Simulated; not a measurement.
# O8Rb4Li2V2, PBE: a self-consistent calculation at fixed positions

Program: an electronic-structure code (development build), plane waves with its own PAW datasets. The cell matches entry 1536669 of the Crystallography Open Database, at 0.973 times its volume per atom.

## Input

Lengths are in Å, energies in eV and positions fractional. Keys for the starting density, mixing and convergence are left out.

```yaml
crystal:
  lattice:
    - [5.826232, 0.0, 0.0]
    - [2.913116, -5.797988, 0.0]
    - [0.0, 0.0, -7.861796]
  atoms:
    - { symbol: O, position: [0.1191, 0.2896, 0.7183] }
    - { symbol: O, position: [0.8809, 0.7104, 0.2183] }
    - { symbol: O, position: [0.5913, 0.2896, 0.7183] }
    - { symbol: O, position: [0.4087, 0.7104, 0.2183] }
    - { symbol: Rb, position: [0.395, 0.21, 0.0512] }
    - { symbol: Rb, position: [0.605, 0.79, 0.5512] }
    - { symbol: O, position: [0.366, 0.268, 0.4113] }
    - { symbol: O, position: [0.634, 0.732, 0.9113] }
    - { symbol: Li, position: [0.8011, 0.3978, 0.8284] }
    - { symbol: Li, position: [0.1989, 0.6022, 0.3284] }
    - { symbol: O, position: [0.165, 0.67, 0.5764] }
    - { symbol: O, position: [0.835, 0.33, 0.0764] }
    - { symbol: Rb, position: [0.9383, 0.1234, 0.4068] }
    - { symbol: Rb, position: [0.0617, 0.8766, 0.9068] }
    - { symbol: V, position: [0.3095, 0.381, 0.6106] }
    - { symbol: V, position: [0.6905, 0.619, 0.1106] }
kpoints:
  mp_grid: { grid: [4, 3, 3], shift: [0.0, 0.5, 0.0] }
magnetization:
  spin_polarized: false
scf:
  occupations: { method: gaussian, width: 0.0214 }
  lower_state_search: "off"
hamiltonian:
  pseudopotentials: { kind: paw }
  xc: pbe
basis:
  ecutwfc: 420
```

## Result

- Free energy: -23859.2141 eV per cell, -1491.2009 eV per atom (its zero depends on the PAW datasets)
- Energy extrapolated to zero smearing: -23859.2141 eV per cell
- Valence electrons: 116
- k-points at the start of the run: 14
- Spin: not polarised

Electrons near each atom are the smooth valence density's integral over a sphere (radii in Å: O 0.95, Rb 1.40, Li 1.40, V 1.40). The spheres may overlap, only waves up to 11 Å⁻¹ are summed, and the values aren't ionic charges.

| Atom | Electrons |
|---|---|
| O 1 | 5.72 |
| O 2 | 5.72 |
| O 3 | 5.72 |
| O 4 | 5.72 |
| Rb 5 | 7.48 |
| Rb 6 | 7.48 |
| O 7 | 5.72 |
| O 8 | 5.72 |
| Li 9 | 3.87 |
| Li 10 | 3.87 |
| O 11 | 5.73 |
| O 12 | 5.73 |
| Rb 13 | 7.48 |
| Rb 14 | 7.48 |
| V 15 | 15.12 |
| V 16 | 15.12 |

Long-wave Fourier components of the smooth valence density, as its integral over the cell times exp(-iG·r), in electrons:

| h k l | d, Å | Re | Im |
|---|---|---|---|
| 0 1 0 | 5.798 | -19.1 | 0.00 |
| 1 0 0 | 5.206 | -7.50 | 0.00 |
| 1 1 0 | 5.206 | -7.50 | 0.00 |
| 0 1 1 | 4.666 | 13.4 | 10.2 |
| 0 1 -1 | 4.666 | -13.4 | 10.2 |
| 1 0 1 | 4.341 | 9.85 | 21.0 |
| 1 0 -1 | 4.341 | -9.85 | 21.0 |
| 1 1 1 | 4.341 | -9.85 | -21.0 |
| 1 1 -1 | 4.341 | 9.85 | -21.0 |
| 0 0 2 | 3.931 | 5.50 | -19.0 |
| 0 1 2 | 3.254 | 5.10 | 19.2 |
| 0 1 -2 | 3.254 | 5.10 | -19.2 |
| 1 2 0 | 3.221 | 19.2 | 0.00 |
| 1 -1 0 | 3.221 | 19.2 | 0.00 |

This state isn't known to be the ground state.
